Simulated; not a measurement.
# Ce2In6, PBE: a self-consistent calculation at fixed positions

Program: an electronic-structure code (development build), plane waves with its own PAW datasets. The cell is strained, with displaced atoms. It was generated, and needn't be a real material.

## Input

Lengths are in Å, energies in eV and positions fractional. Keys for the starting density, mixing and convergence are left out.

```yaml
crystal:
  lattice:
    - [9.387613, -0.243244, -0.091002]
    - [-0.121622, 4.553227, -0.100493]
    - [-0.045501, -0.100493, 4.946074]
  atoms:
    - { symbol: Ce, position: [0.003153, 0.992193, 0.998148], spin: 1.0 }
    - { symbol: Ce, position: [0.513565, 0.001905, 0.995009], spin: -1.0 }
    - { symbol: In, position: [0.002224, 0.483912, 0.484417] }
    - { symbol: In, position: [0.501991, 0.509017, 0.522501] }
    - { symbol: In, position: [0.253193, 0.002261, 0.526021] }
    - { symbol: In, position: [0.754941, 0.01999, 0.492787] }
    - { symbol: In, position: [0.256608, 0.488084, 0.01382] }
    - { symbol: In, position: [0.76207, 0.479758, 0.985702] }
kpoints:
  mp_grid: { grid: [2, 4, 4], shift: [0.5, 0.0, 0.0] }
magnetization:
  spin_polarized: true
scf:
  occupations: { method: fermi_dirac }
hamiltonian:
  pseudopotentials: { kind: paw }
  xc: pbe
basis:
  ecutwfc: 420
```

## Result

- Free energy: -46741.4498 eV per cell, -5842.6812 eV per atom (its zero depends on the PAW datasets)
- Energy extrapolated to zero smearing: -46741.2340 eV per cell
- Valence electrons: 102
- k-points at the start of the run: 16
- Spin: collinear
- Total spin moment of the cell: about 0.0 μB

Electrons near each atom are the smooth valence density's integral over a sphere (radii in Å: Ce 1.40, In 1.40). The spheres may overlap, only waves up to 11 Å⁻¹ are summed, and the values aren't ionic charges. The spin moments are the program's own, from other spheres that don't overlap.

| Atom | Electrons | Spin moment, μB |
|---|---|---|
| Ce 1 | 9.36 | 0.75 |
| Ce 2 | 9.36 | -0.76 |
| In 3 | 11.46 | 0.01 |
| In 4 | 11.45 | -0.01 |
| In 5 | 11.43 | 0.00 |
| In 6 | 11.46 | 0.00 |
| In 7 | 11.46 | 0.00 |
| In 8 | 11.50 | 0.00 |

Long-wave Fourier components of the smooth valence density, as its integral over the cell times exp(-iG·r), in electrons:

| h k l | d, Å | Re | Im |
|---|---|---|---|
| 1 0 0 | 9.376 | 0.59 | 0.67 |
| 0 0 1 | 4.942 | -4.14 | 2.05 |
| 2 0 0 | 4.688 | -4.53 | 1.22 |
| 0 1 0 | 4.545 | -4.64 | -3.56 |
| 1 0 -1 | 4.409 | -0.06 | 2.82 |
| 1 0 1 | 4.335 | 0.48 | -2.07 |
| 1 -1 0 | 4.178 | -1.71 | 1.65 |
| 1 1 0 | 4.007 | 1.34 | -0.70 |
| 2 0 -1 | 3.437 | -5.64 | 0.79 |
| 0 1 -1 | 3.420 | -5.48 | -0.81 |
| 2 0 1 | 3.367 | -5.81 | 0.01 |
| 2 -1 0 | 3.354 | -6.25 | -4.40 |
| 0 1 1 | 3.276 | -5.97 | 0.85 |
| 1 -1 1 | 3.240 | 3.24 | 0.41 |

This state isn't known to be the ground state. An open f shell has many self-consistent states, and a run often ends in a higher one.
